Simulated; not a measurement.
# F8Cs2As2, r2SCAN: a self-consistent calculation at fixed positions

Program: an electronic-structure code (development build), plane waves with its own PAW datasets. The cell is a slab in vacuum. It was generated, and needn't be a real material.

## Input

Lengths are in Å, energies in eV and positions fractional. Keys for the starting density, mixing and convergence are left out.

```yaml
crystal:
  lattice:
    - [8.357984, 0.0, 0.0]
    - [2.470169, 8.422536, 0.0]
    - [0.0, 0.0, 10.994904]
  atoms:
    - { symbol: F, position: [0.602331, 0.666564, 0.152101] }
    - { symbol: F, position: [0.856211, 0.200143, 0.300914] }
    - { symbol: Cs, position: [0.245348, 0.672742, 0.291737] }
    - { symbol: Cs, position: [0.160763, 0.182932, 0.040092] }
    - { symbol: F, position: [0.81184, 0.799659, 0.267236] }
    - { symbol: F, position: [0.615474, 0.089132, 0.116884] }
    - { symbol: As, position: [0.767885, 0.596659, 0.253752] }
    - { symbol: As, position: [0.612336, 0.313482, 0.071416] }
    - { symbol: F, position: [0.186892, 0.813709, 0.025539] }
    - { symbol: F, position: [0.205152, 0.048812, 0.322588] }
    - { symbol: F, position: [0.929641, 0.549041, 0.146324] }
    - { symbol: F, position: [0.438478, 0.345418, 0.16061] }
kpoints:
  mp_grid: { grid: [3, 2, 1], shift: [0.5, 0.5, 0.0] }
magnetization:
  spin_polarized: false
scf:
  occupations: { method: gaussian, width: 0.0399 }
  lower_state_search: "off"
hamiltonian:
  pseudopotentials: { kind: paw }
  xc: r2scan
basis:
  ecutwfc: 500
```

## Result

- Free energy: -27575.6829 eV per cell, -2297.9736 eV per atom (its zero depends on the PAW datasets)
- Energy extrapolated to zero smearing: -27575.6734 eV per cell
- Valence electrons: 104
- k-points at the start of the run: 3
- Spin: not polarised

Electrons near each atom are the smooth valence density's integral over a sphere (radii in Å: F 0.96, Cs 1.40, As 1.40). The spheres may overlap, only waves up to 11 Å⁻¹ are summed, and the values aren't ionic charges.

| Atom | Electrons |
|---|---|
| F 1 | 6.74 |
| F 2 | 6.50 |
| Cs 3 | 6.66 |
| Cs 4 | 6.66 |
| F 5 | 6.65 |
| F 6 | 6.60 |
| As 7 | 14.80 |
| As 8 | 14.21 |
| F 9 | 6.60 |
| F 10 | 6.54 |
| F 11 | 6.75 |
| F 12 | 6.77 |

Long-wave Fourier components of the smooth valence density, as the integral over the cell of the density times exp(-iG·r), in electrons:

| h k l | d, Å | Re | Im |
|---|---|---|---|
| 0 0 1 | 10.995 | 36.0 | -72.9 |
| 0 1 0 | 8.422 | -10.9 | -2.03 |
| 1 0 0 | 8.020 | -3.83 | 16.5 |
| 1 1 0 | 6.850 | 5.53 | -5.76 |
| 0 1 1 | 6.686 | -0.73 | 1.26 |
| 0 1 -1 | 6.686 | -10.6 | -22.9 |
| 1 0 1 | 6.479 | 7.74 | 5.01 |
| 1 0 -1 | 6.479 | -31.6 | 2.58 |
| 1 1 1 | 5.814 | 0.21 | 9.75 |
| 1 1 -1 | 5.814 | 11.9 | 3.73 |
| 0 0 2 | 5.497 | -20.2 | -25.5 |
| 1 -1 0 | 5.131 | 4.55 | -29.1 |
| 1 -1 1 | 4.650 | -21.7 | -23.6 |
| 1 -1 -1 | 4.650 | 13.7 | -8.69 |

This state isn't known to be the ground state.
